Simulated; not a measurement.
# NaPb3, a composed functional: a self-consistent calculation at fixed positions

Program: an electronic-structure code (development build), plane waves with its own PAW datasets. The cell is strained, with displaced atoms. It was generated, and needn't be a real material.

## Input

Lengths are in Å, energies in eV and positions fractional. Keys for the starting density, mixing and convergence are left out.

```yaml
crystal:
  lattice:
    - [4.768279, -0.009224, -0.000591]
    - [-0.009224, 4.767471, 0.028431]
    - [-0.000591, 0.028431, 4.745439]
  atoms:
    - { symbol: Na, position: [0.9978, 0.975037, 0.008407] }
    - { symbol: Pb, position: [0.00698, 0.502394, 0.491601] }
    - { symbol: Pb, position: [0.485042, 0.991927, 0.488572] }
    - { symbol: Pb, position: [0.512328, 0.496974, 0.014412] }
kpoints:
  mp_grid: { grid: [2, 2, 2], shift: [0, 0, 0] }
magnetization:
  spin_polarized: false
scf:
  occupations: { method: fermi_dirac, width: 0.0215 }
hamiltonian:
  pseudopotentials: { kind: paw }
  xc: { preset: r2scan0, exx: 0.245 }
basis:
  ecutwfc: 500
```

## Result

The hybrid ran on the mesh above. Its free energy and density were then corrected to a 4×4×4 mesh, by adding the change that an r2SCAN run showed between the two meshes.

- Free energy: -37243.7598 eV per cell, -9310.9399 eV per atom (its zero depends on the PAW datasets)
- Valence electrons: 51
- k-points at the start of the run: 8
- Spin: not polarised

Electrons near each atom are the smooth valence density's integral over a sphere (radii in Å: Na 1.40, Pb 1.40). The spheres may overlap, only waves up to 11 Å⁻¹ are summed, and the values aren't ionic charges.

| Atom | Electrons |
|---|---|
| Na 1 | 8.30 |
| Pb 2 | 12.02 |
| Pb 3 | 12.03 |
| Pb 4 | 12.05 |

Long-wave Fourier components of the smooth valence density, as the integral over the cell of the density times exp(-iG·r), in electrons:

| h k l | d, Å | Re | Im |
|---|---|---|---|
| 1 0 0 | 4.768 | -2.93 | -0.55 |
| 0 1 0 | 4.767 | -3.09 | 1.74 |
| 0 0 1 | 4.745 | -2.95 | -2.72 |
| 0 1 1 | 3.383 | -1.45 | 0.57 |
| 1 -1 0 | 3.378 | -1.53 | -1.94 |
| 1 1 0 | 3.365 | -1.41 | -0.03 |
| 1 0 -1 | 3.364 | -1.45 | 1.38 |
| 1 0 1 | 3.363 | -1.40 | 2.41 |
| 0 1 -1 | 3.343 | -1.50 | 0.17 |
| 1 -1 -1 | 2.763 | 26.8 | -1.35 |
| 1 1 1 | 2.756 | 26.5 | 1.11 |
| 1 -1 1 | 2.741 | 26.4 | -1.59 |
| 1 1 -1 | 2.734 | 26.3 | 1.42 |
| 2 0 0 | 2.384 | 22.6 | -0.20 |

This state isn't known to be the ground state.
